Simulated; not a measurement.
# Cs2Ba2Ge2, HSE06: a self-consistent calculation at fixed positions

Program: an electronic-structure code (development build), plane waves with its own PAW datasets. The cell is a known structure type with other elements put in, at an estimated volume. It was generated, and needn't be a real material.

## Input

Lengths are in Å, energies in eV and positions fractional. Keys for the starting density, mixing and convergence are left out.

```yaml
crystal:
  lattice:
    - [5.03531, 0.0, 0.0]
    - [-2.517655, 4.360711, 0.0]
    - [0.0, 0.0, 10.067514]
  atoms:
    - { symbol: Cs, position: [0.3333, 0.6667, 0.25] }
    - { symbol: Cs, position: [0.6666, 0.3333, 0.75] }
    - { symbol: Ba, position: [0.0, 0.0, 0.0] }
    - { symbol: Ba, position: [0.0, 0.0, 0.5] }
    - { symbol: Ge, position: [0.3333, 0.6667, 0.75] }
    - { symbol: Ge, position: [0.6666, 0.3333, 0.25] }
kpoints:
  mp_grid: { grid: [3, 3, 1], shift: [0, 0, 0] }
magnetization:
  spin_polarized: false
scf:
  occupations: { method: cold, width: 0.0107 }
hamiltonian:
  pseudopotentials: { kind: paw }
  xc: hse06
basis:
  ecutwfc: 420
```

## Result

The hybrid ran on the mesh above. Its free energy and density were then corrected to a 4×4×2 mesh, by adding the change that a PBE run showed between the two meshes.

- Free energy: -31849.0193 eV per cell, -5308.1699 eV per atom (its zero depends on the PAW datasets)
- Valence electrons: 66
- k-points at the start of the run: 4
- Spin: not polarised

Electrons near each atom are the smooth valence density's integral over a sphere (radii in Å: Cs 1.40, Ba 1.40, Ge 1.40). The spheres may overlap, only waves up to 11 Å⁻¹ are summed, and the values aren't ionic charges.

| Atom | Electrons |
|---|---|
| Cs 1 | 6.80 |
| Cs 2 | 6.80 |
| Ba 3 | 7.29 |
| Ba 4 | 7.29 |
| Ge 5 | 12.89 |
| Ge 6 | 12.89 |

Long-wave Fourier components of the smooth valence density, as its integral over the cell times exp(-iG·r), in electrons:

| h k l | d, Å | Re | Im |
|---|---|---|---|
| 0 0 2 | 5.034 | -23.5 | 0.00 |
| 0 1 0 | 4.361 | -5.50 | 0.00 |
| 1 0 0 | 4.361 | -5.50 | -0.01 |
| 1 -1 0 | 4.361 | -5.50 | -0.01 |
| 0 1 1 | 4.002 | -11.6 | 0.00 |
| 0 1 -1 | 4.002 | 11.6 | 0.00 |
| 1 0 1 | 4.002 | 11.6 | 0.00 |
| 1 0 -1 | 4.002 | -11.6 | 0.00 |
| 1 -1 1 | 4.002 | -11.6 | 0.00 |
| 1 -1 -1 | 4.002 | 11.6 | 0.00 |
| 0 1 2 | 3.296 | 21.6 | 0.00 |
| 0 1 -2 | 3.296 | 21.6 | 0.00 |
| 1 0 2 | 3.296 | 21.6 | 0.00 |
| 1 0 -2 | 3.296 | 21.6 | 0.00 |

This state isn't known to be the ground state.
